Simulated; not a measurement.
# Cs3F6Tl, PBE: a self-consistent calculation at fixed positions

Program: an electronic-structure code (development build), plane waves with its own PAW datasets. The cell is a known structure type with other elements put in, then strained and with its atoms displaced. It was generated, and needn't be a real material.

## Input

Lengths are in Å, energies in eV and positions fractional. Keys for the starting density, mixing and convergence are left out.

```yaml
crystal:
  lattice:
    - [0.033652, 6.559983, -0.011485]
    - [6.457565, 0.033652, 0.124636]
    - [3.155614, 3.305111, -4.637329]
  atoms:
    - { symbol: Cs, position: [0.505925, 0.493857, 0.998082] }
    - { symbol: F, position: [0.21605, 0.217988, 0.580462] }
    - { symbol: F, position: [0.789543, 0.79523, 0.417102] }
    - { symbol: Cs, position: [0.748539, 0.25548, 0.496766] }
    - { symbol: Cs, position: [0.25222, 0.756057, 0.490553] }
    - { symbol: F, position: [0.99271, 0.279995, 0.016769] }
    - { symbol: F, position: [0.289907, 0.999821, 0.997278] }
    - { symbol: F, position: [0.000943, 0.712476, 0.000259] }
    - { symbol: F, position: [0.705775, 0.990934, 0.012314] }
    - { symbol: Tl, position: [0.992564, 0.991055, 0.008874] }
kpoints:
  mp_grid: { grid: [4, 4, 4], shift: [0.5, 0.0, 0.0] }
magnetization:
  spin_polarized: false
scf:
  occupations: { method: fermi_dirac }
  lower_state_search: "off"
hamiltonian:
  pseudopotentials: { kind: paw }
  xc: pbe
basis:
  ecutwfc: 420
```

## Result

- Free energy: -33307.7570 eV per cell, -3330.7757 eV per atom (its zero depends on the PAW datasets)
- Energy extrapolated to zero smearing: -33307.7570 eV per cell
- Valence electrons: 82
- k-points at the start of the run: 32
- Spin: not polarised

Electrons near each atom are the smooth valence density's integral over a sphere (radii in Å: Cs 1.40, F 0.96, Tl 1.40). The spheres may overlap, only waves up to 11 Å⁻¹ are summed, and the values aren't ionic charges.

| Atom | Electrons |
|---|---|
| Cs 1 | 6.71 |
| F 2 | 6.76 |
| F 3 | 6.80 |
| Cs 4 | 6.75 |
| Cs 5 | 6.75 |
| F 6 | 6.82 |
| F 7 | 6.81 |
| F 8 | 6.86 |
| F 9 | 6.84 |
| Tl 10 | 12.95 |

Long-wave Fourier components of the smooth valence density, as its integral over the cell times exp(-iG·r), in electrons:

| h k l | d, Å | Re | Im |
|---|---|---|---|
| 0 1 0 | 5.415 | 17.8 | 0.48 |
| 1 0 1 | 5.386 | 18.1 | -0.37 |
| 1 0 0 | 5.367 | 16.8 | 0.84 |
| 0 1 1 | 5.224 | 17.6 | -0.32 |
| 0 0 1 | 4.691 | 18.6 | -2.04 |
| 1 1 1 | 4.625 | 10.6 | -0.19 |
| 1 -1 0 | 4.577 | 10.8 | -0.50 |
| 1 1 0 | 3.335 | 2.56 | 0.87 |
| 1 -1 1 | 3.326 | 3.96 | -0.28 |
| 2 0 1 | 3.280 | 31.2 | -0.13 |
| 1 1 2 | 3.253 | 2.50 | 0.98 |
| 1 -1 -1 | 3.228 | 1.08 | -0.37 |
| 0 2 1 | 3.227 | 30.7 | 0.01 |
| 0 1 -1 | 2.858 | 5.38 | 1.54 |

This state isn't known to be the ground state.
